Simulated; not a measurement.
# Ag2Zr2, PBEsol: a self-consistent calculation at fixed positions

Program: an electronic-structure code (development build), plane waves with its own PAW datasets. The cell is strained, with displaced atoms. It was generated, and needn't be a real material.

## Input

Lengths are in Å, energies in eV and positions fractional. Keys for the starting density, mixing and convergence are left out.

```yaml
crystal:
  lattice:
    - [3.562913, 0.056701, -0.014602]
    - [0.056701, 3.527299, 0.001252]
    - [-0.027802, 0.002384, 6.772309]
  atoms:
    - { symbol: Ag, position: [0.958898, 0.474059, 0.103645] }
    - { symbol: Ag, position: [0.558411, 0.023437, 0.920103] }
    - { symbol: Zr, position: [0.993793, 0.51623, 0.67586] }
    - { symbol: Zr, position: [0.534981, 0.081816, 0.350854] }
kpoints:
  mp_grid: { grid: [5, 5, 3], shift: [0.5, 0.0, 0.5] }
magnetization:
  spin_polarized: false
scf:
  occupations: { method: fermi_dirac, width: 0.0656 }
  lower_state_search: "off"
hamiltonian:
  pseudopotentials: { kind: paw }
  xc: pbesol
basis:
  ecutwfc: 420
```

## Result

- Free energy: -23301.2876 eV per cell, -5825.3219 eV per atom (its zero depends on the PAW datasets)
- Energy extrapolated to zero smearing: -23301.2651 eV per cell
- Valence electrons: 62
- k-points at the start of the run: 38
- Spin: not polarised

Electrons near each atom are the smooth valence density's integral over a sphere (radii in Å: Ag 1.40, Zr 1.40). The spheres may overlap, only waves up to 11 Å⁻¹ are summed, and the values aren't ionic charges.

| Atom | Electrons |
|---|---|
| Ag 1 | 18.29 |
| Ag 2 | 18.27 |
| Zr 3 | 9.87 |
| Zr 4 | 9.89 |

Long-wave Fourier components of the smooth valence density, as its integral over the cell times exp(-iG·r), in electrons:

| h k l | d, Å | Re | Im |
|---|---|---|---|
| 0 0 1 | 6.772 | 18.4 | -1.27 |
| 1 0 0 | 3.562 | 0.63 | 10.5 |
| 0 1 0 | 3.526 | -0.83 | -7.07 |
| 0 0 2 | 3.386 | 5.06 | -0.65 |
| 1 0 -1 | 3.163 | -0.49 | 9.03 |
| 1 0 1 | 3.142 | 0.78 | 2.65 |
| 0 1 1 | 3.129 | -2.69 | 2.40 |
| 0 1 -1 | 3.126 | 4.02 | -6.07 |
| 1 1 0 | 2.547 | -27.7 | 4.33 |
| 1 -1 0 | 2.466 | -29.7 | -0.62 |
| 1 0 -2 | 2.464 | -2.58 | 28.4 |
| 1 0 2 | 2.444 | -5.31 | -23.4 |
| 0 1 2 | 2.443 | 6.40 | 25.1 |
| 0 1 -2 | 2.441 | 2.22 | -26.9 |

This state isn't known to be the ground state.
